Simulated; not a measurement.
# Zn2, PBE: a self-consistent calculation at fixed positions

Program: an electronic-structure code (development build), plane waves with its own PAW datasets. The cell is a known structure type with other elements put in, at an estimated volume. It was generated, and needn't be a real material.

## Input

Lengths are in Å, energies in eV and positions fractional. Keys for the starting density, mixing and convergence are left out.

```yaml
crystal:
  lattice:
    - [1.244098, 2.154841, 0.0]
    - [-1.244098, 2.154841, 0.0]
    - [0.0, 0.0, 4.692432]
  atoms:
    - { symbol: Zn, position: [0.33333, 0.33334, 0.25] }
    - { symbol: Zn, position: [0.66666, 0.66667, 0.75] }
kpoints:
  mp_grid: { grid: [8, 8, 4], shift: [0.0, 0.0, 0.0] }
magnetization:
  spin_polarized: false
scf:
  occupations: { method: fermi_dirac, width: 0.1342 }
  lower_state_search: "off"
hamiltonian:
  pseudopotentials: { kind: paw }
  xc: pbe
basis:
  ecutwfc: 420
```

## Result

- Free energy: -6637.7152 eV per cell, -3318.8576 eV per atom (its zero depends on the PAW datasets)
- Energy extrapolated to zero smearing: -6637.6989 eV per cell
- Valence electrons: 24
- k-points at the start of the run: 30
- Spin: not polarised

Electrons near each atom are the smooth valence density's integral over a sphere (radii in Å: Zn 1.40). The spheres may overlap, only waves up to 11 Å⁻¹ are summed, and the values aren't ionic charges.

| Atom | Electrons |
|---|---|
| Zn 1 | 11.68 |
| Zn 2 | 11.68 |

Long-wave Fourier components of the smooth valence density, as its integral over the cell times exp(-iG·r), in electrons:

| h k l | d, Å | Re | Im |
|---|---|---|---|
| 0 0 2 | 2.346 | -14.4 | 0.00 |
| 0 1 0 | 2.155 | -6.71 | 0.00 |
| 1 0 0 | 2.155 | -6.71 | 0.00 |
| 1 1 0 | 2.155 | -6.71 | 0.00 |
| 0 1 1 | 1.958 | -10.7 | 0.00 |
| 0 1 -1 | 1.958 | 10.7 | 0.00 |
| 1 0 1 | 1.958 | -10.7 | 0.00 |
| 1 0 -1 | 1.958 | 10.7 | 0.00 |
| 1 1 1 | 1.958 | 10.7 | 0.00 |
| 1 1 -1 | 1.958 | -10.7 | 0.00 |
| 0 1 2 | 1.587 | 5.12 | 0.00 |
| 0 1 -2 | 1.587 | 5.12 | 0.00 |
| 1 0 2 | 1.587 | 5.12 | 0.00 |
| 1 0 -2 | 1.587 | 5.12 | 0.00 |

This state isn't known to be the ground state.
